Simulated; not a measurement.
# Cu2F2, r2SCAN: a self-consistent calculation at fixed positions

Program: an electronic-structure code (development build), plane waves with its own PAW datasets. The cell matches entry 9008843 of the Crystallography Open Database, at 0.960 times its volume per atom.

## Input

Lengths are in Å, energies in eV and positions fractional. Keys for the starting density, mixing and convergence are left out.

```yaml
crystal:
  lattice:
    - [2.09906641, 2.09906641, 4.19813283]
    - [4.19813283, 2.09906641, 2.09906641]
    - [2.09906641, 4.19813283, 2.09906641]
  atoms:
    - { symbol: Cu, position: [0.0, 0.0, 0.0] }
    - { symbol: Cu, position: [0.5, 0.5, 0.5] }
    - { symbol: F, position: [0.125, 0.125, 0.125] }
    - { symbol: F, position: [0.625, 0.625, 0.625] }
kpoints:
  mp_grid: { grid: [7, 7, 7], shift: [0.5, 0.5, 0.5] }
magnetization:
  spin_polarized: true
scf:
  occupations: { method: fermi_dirac }
hamiltonian:
  pseudopotentials: { kind: paw }
  xc: r2scan
basis:
  ecutwfc: 500
```

## Result

- Free energy: -14877.1044 eV per cell, -3719.2761 eV per atom (its zero depends on the PAW datasets)
- Energy extrapolated to zero smearing: -14877.0791 eV per cell
- Valence electrons: 52
- k-points at the start of the run: 44
- Spin: collinear, with every site's spin moment under 0.01 μB

Electrons near each atom are the smooth valence density's integral over a sphere (radii in Å: Cu 1.40, F 0.96). The spheres may overlap, only waves up to 11 Å⁻¹ are summed, and the values aren't ionic charges.

| Atom | Electrons |
|---|---|
| Cu 1 | 20.06 |
| Cu 2 | 20.06 |
| F 3 | 6.94 |
| F 4 | 6.94 |

Long-wave Fourier components of the smooth valence density, as its integral over the cell times exp(-iG·r), in electrons:

| h k l | d, Å | Re | Im |
|---|---|---|---|
| 0 1 1 | 2.424 | 26.3 | -9.45 |
| 1 0 1 | 2.424 | 26.3 | -9.45 |
| 1 1 0 | 2.424 | 26.3 | -9.45 |
| 2 2 2 | 2.424 | 26.3 | 9.45 |
| 1 1 2 | 2.099 | 15.5 | 0.00 |
| 1 2 1 | 2.099 | 15.5 | 0.00 |
| 2 1 1 | 2.099 | 15.5 | 0.00 |
| 0 1 -1 | 1.484 | 22.5 | 0.00 |
| 1 0 -1 | 1.484 | 22.5 | 0.00 |
| 1 -1 0 | 1.484 | 22.5 | 0.00 |
| 2 3 3 | 1.484 | 22.5 | 0.00 |
| 3 2 3 | 1.484 | 22.5 | 0.00 |
| 3 3 2 | 1.484 | 22.5 | 0.00 |
| 0 0 2 | 1.266 | 13.8 | -3.87 |

This state isn't known to be the ground state.
